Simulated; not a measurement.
# InSiTe3, LDA: a self-consistent calculation at fixed positions

Program: an electronic-structure code (development build), plane waves with its own PAW datasets. The cell is disordered. It was generated, and needn't be a real material.

## Input

Lengths are in Å, energies in eV and positions fractional. Keys for the starting density, mixing and convergence are left out.

```yaml
crystal:
  lattice:
    - [7.480157, -0.156987, -0.178544]
    - [1.157903, 7.055375, 1.38168]
    - [0.651411, 0.52407, 6.315002]
  atoms:
    - { symbol: In, position: [0.245527, 0.201053, 0.564408] }
    - { symbol: Si, position: [0.197117, 0.912869, 0.178202] }
    - { symbol: Te, position: [0.384519, 0.519729, 0.933286] }
    - { symbol: Te, position: [0.866362, 0.651731, 0.624201] }
    - { symbol: Te, position: [0.699078, 0.004278, 0.019815] }
kpoints:
  mp_grid: { grid: [3, 3, 3], shift: [0.0, 0.5, 0.0] }
magnetization:
  spin_polarized: false
scf:
  occupations: { method: fermi_dirac }
  lower_state_search: "off"
hamiltonian:
  pseudopotentials: { kind: paw }
  xc: lda
basis:
  ecutwfc: 420
```

## Result

- Free energy: -26538.5269 eV per cell, -5307.7054 eV per atom (its zero depends on the PAW datasets)
- Energy extrapolated to zero smearing: -26538.3926 eV per cell
- Valence electrons: 65
- k-points at the start of the run: 14
- Spin: not polarised

Electrons near each atom are the smooth valence density's integral over a sphere (radii in Å: In 1.40, Si 1.40, Te 1.40). The spheres may overlap, only waves up to 11 Å⁻¹ are summed, and the values aren't ionic charges.

| Atom | Electrons |
|---|---|
| In 1 | 11.15 |
| Si 2 | 2.41 |
| Te 3 | 13.82 |
| Te 4 | 13.79 |
| Te 5 | 13.80 |

Long-wave Fourier components of the smooth valence density, as the integral over the cell of the density times exp(-iG·r), in electrons:

| h k l | d, Å | Re | Im |
|---|---|---|---|
| 1 0 0 | 7.410 | -4.38 | 0.51 |
| 0 1 0 | 6.934 | -2.22 | 3.79 |
| 0 0 1 | 6.103 | 7.66 | 15.4 |
| 1 1 0 | 5.388 | -14.0 | 16.6 |
| 0 1 1 | 5.380 | 1.33 | -9.80 |
| 1 0 1 | 4.808 | -18.1 | 7.89 |
| 1 -1 0 | 4.790 | 16.0 | 4.18 |
| 1 1 1 | 4.643 | 21.5 | 10.5 |
| 1 0 -1 | 4.619 | -18.7 | 3.69 |
| 1 -1 -1 | 4.112 | -12.3 | 19.3 |
| 0 1 -1 | 4.057 | 6.81 | 13.7 |
| 2 0 0 | 3.705 | -18.6 | 13.8 |
| 1 1 -1 | 3.623 | 22.3 | 24.8 |
| 1 -1 1 | 3.498 | -1.52 | 34.2 |

This state isn't known to be the ground state.
